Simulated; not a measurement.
# BaB2Ni2, PBE: a self-consistent calculation at fixed positions

Program: an electronic-structure code (development build), plane waves with its own PAW datasets. The cell is a known structure type with other elements put in, then strained and with its atoms displaced. It was generated, and needn't be a real material.

## Input

Lengths are in Å, energies in eV and positions fractional. Keys for the starting density, mixing and convergence are left out.

```yaml
crystal:
  lattice:
    - [0.092332, 3.657198, 0.02247]
    - [3.720618, 0.092332, 0.040197]
    - [1.84145, 1.838415, -5.683038]
  atoms:
    - { symbol: Ba, position: [0.947191, 0.054066, 0.015426] }
    - { symbol: B, position: [0.323498, 0.422739, 0.310004] }
    - { symbol: B, position: [0.653493, 0.610378, 0.713443] }
    - { symbol: Ni, position: [0.766805, 0.141455, 0.532481] }
    - { symbol: Ni, position: [0.272764, 0.751558, 0.487049] }
kpoints:
  mp_grid: { grid: [5, 5, 3], shift: [0.0, 0.5, 0.0] }
magnetization:
  spin_polarized: false
scf:
  occupations: { method: fermi_dirac }
  lower_state_search: "off"
hamiltonian:
  pseudopotentials: { kind: paw }
  xc: pbe
basis:
  ecutwfc: 420
```

## Result

- Free energy: -17939.7049 eV per cell, -3587.9410 eV per atom (its zero depends on the PAW datasets)
- Energy extrapolated to zero smearing: -17939.6674 eV per cell
- Valence electrons: 52
- k-points at the start of the run: 38
- Spin: not polarised

Electrons near each atom are the smooth valence density's integral over a sphere (radii in Å: Ba 1.40, B 1.15, Ni 1.38). The spheres may overlap, only waves up to 11 Å⁻¹ are summed, and the values aren't ionic charges.

| Atom | Electrons |
|---|---|
| Ba 1 | 7.48 |
| B 2 | 2.70 |
| B 3 | 2.64 |
| Ni 4 | 17.88 |
| Ni 5 | 18.00 |

Long-wave Fourier components of the smooth valence density, as its integral over the cell times exp(-iG·r), in electrons:

| h k l | d, Å | Re | Im |
|---|---|---|---|
| 0 0 1 | 5.713 | -27.0 | 1.42 |
| 0 1 0 | 3.557 | 10.8 | 2.08 |
| 0 1 1 | 3.512 | -2.56 | -3.30 |
| 1 0 0 | 3.492 | 1.88 | 1.38 |
| 1 0 1 | 3.468 | -1.58 | 1.67 |
| 0 0 2 | 2.857 | 26.1 | -3.38 |
| 0 1 -1 | 2.689 | -6.88 | -5.41 |
| 1 1 1 | 2.673 | -19.9 | -4.32 |
| 1 0 -1 | 2.652 | 8.47 | 1.12 |
| 0 1 2 | 2.631 | 5.64 | -1.51 |
| 1 0 2 | 2.621 | 10.8 | -1.44 |
| 1 -1 0 | 2.543 | -17.4 | 12.3 |
| 1 1 0 | 2.444 | 24.2 | 4.78 |
| 1 1 2 | 2.399 | 24.9 | 1.93 |

This state isn't known to be the ground state.
